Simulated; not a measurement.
# PtRb2Br6Cl, PBE: a self-consistent calculation at fixed positions

Program: an electronic-structure code (development build), plane waves with its own PAW datasets. The cell is a crystal's, with a point defect. It was generated, and needn't be a real material.

## Input

Lengths are in Å, energies in eV and positions fractional. Keys for the starting density, mixing and convergence are left out.

```yaml
crystal:
  lattice:
    - [0.03869, 4.667469, 5.119347]
    - [5.392389, -0.080678, 5.238715]
    - [5.395303, 4.789752, -0.083593]
  atoms:
    - { symbol: Pt, position: [0.023219, 0.00615, 0.967156] }
    - { symbol: Rb, position: [0.248739, 0.252268, 0.265682] }
    - { symbol: Rb, position: [0.735855, 0.743285, 0.743969] }
    - { symbol: Br, position: [0.742924, 0.245557, 0.255373] }
    - { symbol: Br, position: [0.262016, 0.748981, 0.239643] }
    - { symbol: Br, position: [0.245991, 0.743351, 0.747989] }
    - { symbol: Br, position: [0.769114, 0.249587, 0.743283] }
    - { symbol: Br, position: [0.245472, 0.25106, 0.739649] }
    - { symbol: Br, position: [0.722337, 0.770668, 0.245248] }
    - { symbol: Cl, position: [0.399315, 0.430992, 0.694774] }
kpoints:
  mp_grid: { grid: [3, 3, 3], shift: [0.0, 0.5, 0.5] }
magnetization:
  spin_polarized: false
scf:
  occupations: { method: fermi_dirac }
  lower_state_search: "off"
hamiltonian:
  pseudopotentials: { kind: paw }
  xc: pbe
basis:
  ecutwfc: 420
```

## Result

- Free energy: -36838.6028 eV per cell, -3683.8603 eV per atom (its zero depends on the PAW datasets)
- Energy extrapolated to zero smearing: -36838.5276 eV per cell
- Valence electrons: 85
- k-points at the start of the run: 14
- Spin: not polarised

Electrons near each atom are the smooth valence density's integral over a sphere (radii in Å: Pt 1.40, Rb 1.40, Br 1.40, Cl 1.28). The spheres may overlap, only waves up to 11 Å⁻¹ are summed, and the values aren't ionic charges.

| Atom | Electrons |
|---|---|
| Pt 1 | 17.11 |
| Rb 2 | 7.46 |
| Rb 3 | 7.45 |
| Br 4 | 6.06 |
| Br 5 | 6.15 |
| Br 6 | 6.26 |
| Br 7 | 6.43 |
| Br 8 | 6.65 |
| Br 9 | 6.03 |
| Cl 10 | 6.78 |

Long-wave Fourier components of the smooth valence density, as its integral over the cell times exp(-iG·r), in electrons:

| h k l | d, Å | Re | Im |
|---|---|---|---|
| 0 0 1 | 5.978 | 12.0 | 8.22 |
| 0 1 0 | 5.969 | 10.6 | -2.98 |
| 1 1 1 | 5.835 | 12.0 | 1.27 |
| 1 0 0 | 5.778 | 9.50 | -5.48 |
| 0 1 1 | 5.374 | 15.9 | -0.98 |
| 1 1 0 | 5.217 | 14.7 | 0.56 |
| 1 0 1 | 4.766 | 15.9 | -0.07 |
| 1 2 1 | 3.757 | 19.4 | 0.35 |
| 1 0 -1 | 3.730 | 13.2 | -1.47 |
| 0 1 -1 | 3.592 | 14.3 | 3.17 |
| 1 1 2 | 3.581 | 15.1 | -0.74 |
| 1 -1 0 | 3.551 | 18.7 | 1.83 |
| 2 1 1 | 3.450 | 18.1 | 1.47 |
| 0 1 2 | 3.208 | 13.6 | 7.53 |

This state isn't known to be the ground state.
